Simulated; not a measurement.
# Ti2Cs2S4, r2SCAN +U: a self-consistent calculation at fixed positions

Program: an electronic-structure code (development build), plane waves with its own PAW datasets. The cell is a known structure type with other elements put in, at an estimated volume. It was generated, and needn't be a real material.

## Input

Lengths are in Å, energies in eV and positions fractional. Keys for the starting density, mixing and convergence are left out.

```yaml
crystal:
  lattice:
    - [3.72452651, 6.04597427, 0.0]
    - [3.72452651, -6.04597427, 0.0]
    - [2.09777048, 0.0, -5.19217453]
  atoms:
    - { symbol: Ti, position: [0.9976, 0.0024, 0.75] }
    - { symbol: Ti, position: [0.0024, 0.9976, 0.25] }
    - { symbol: Cs, position: [0.3553, 0.6447, 0.75] }
    - { symbol: Cs, position: [0.6447, 0.3553, 0.25] }
    - { symbol: S, position: [0.2966, 0.0844, 0.9019] }
    - { symbol: S, position: [0.9156, 0.7034, 0.5981] }
    - { symbol: S, position: [0.7034, 0.9156, 0.0981] }
    - { symbol: S, position: [0.0844, 0.2966, 0.4019] }
kpoints:
  mp_grid: { grid: [3, 3, 4], shift: [0.0, 0.0, 0.0] }
magnetization:
  spin_polarized: true
scf:
  occupations: { method: gaussian, width: 0.08 }
hamiltonian:
  pseudopotentials: { kind: paw }
  xc: r2scan
  hubbard:
    projectors: all-electron-ortho-atomic
    sites: [{ species: Ti, l: d, u_eff: 5.37 }]
basis:
  ecutwfc: 500
```

## Result

- Free energy: -20008.1667 eV per cell, -2501.0208 eV per atom (its zero depends on the PAW datasets)
- Energy extrapolated to zero smearing: -20008.1667 eV per cell
- Valence electrons: 66
- k-points at the start of the run: 14
- Spin: collinear
- Total spin moment of the cell: about 2.0 μB

Electrons near each atom are the smooth valence density's integral over a sphere (radii in Å: Ti 1.40, Cs 1.40, S 1.32). The spheres may overlap, only waves up to 11 Å⁻¹ are summed, and the values aren't ionic charges. The spin moments are the program's own, from other spheres that don't overlap.

| Atom | Electrons | Spin moment, μB |
|---|---|---|
| Ti 1 | 11.20 | 0.93 |
| Ti 2 | 11.20 | 0.93 |
| Cs 3 | 6.70 | 0.00 |
| Cs 4 | 6.70 | 0.00 |
| S 5 | 5.49 | -0.11 |
| S 6 | 5.49 | -0.11 |
| S 7 | 5.49 | -0.11 |
| S 8 | 5.49 | -0.11 |

Long-wave Fourier components of the smooth valence density, as its integral over the cell times exp(-iG·r), in electrons:

| h k l | d, Å | Re | Im |
|---|---|---|---|
| 1 -1 0 | 6.046 | 22.0 | 0.00 |
| 0 1 0 | 5.997 | 18.1 | 0.00 |
| 1 0 0 | 5.997 | 18.1 | 0.00 |
| 0 1 1 | 4.767 | -2.34 | 0.00 |
| 1 0 1 | 4.767 | 2.34 | 0.00 |
| 1 -1 1 | 3.939 | -0.69 | 0.00 |
| 1 -1 -1 | 3.939 | 0.69 | 0.00 |
| 1 -2 0 | 3.481 | 21.1 | 0.00 |
| 2 -1 0 | 3.481 | 21.1 | 0.00 |
| 1 1 0 | 3.453 | 14.0 | 0.00 |
| 0 1 -1 | 3.414 | 13.6 | 0.00 |
| 1 0 -1 | 3.414 | -13.6 | 0.00 |
| 1 -2 -1 | 3.183 | 3.88 | 0.00 |
| 2 -1 1 | 3.183 | -3.88 | 0.00 |

This state isn't known to be the ground state.
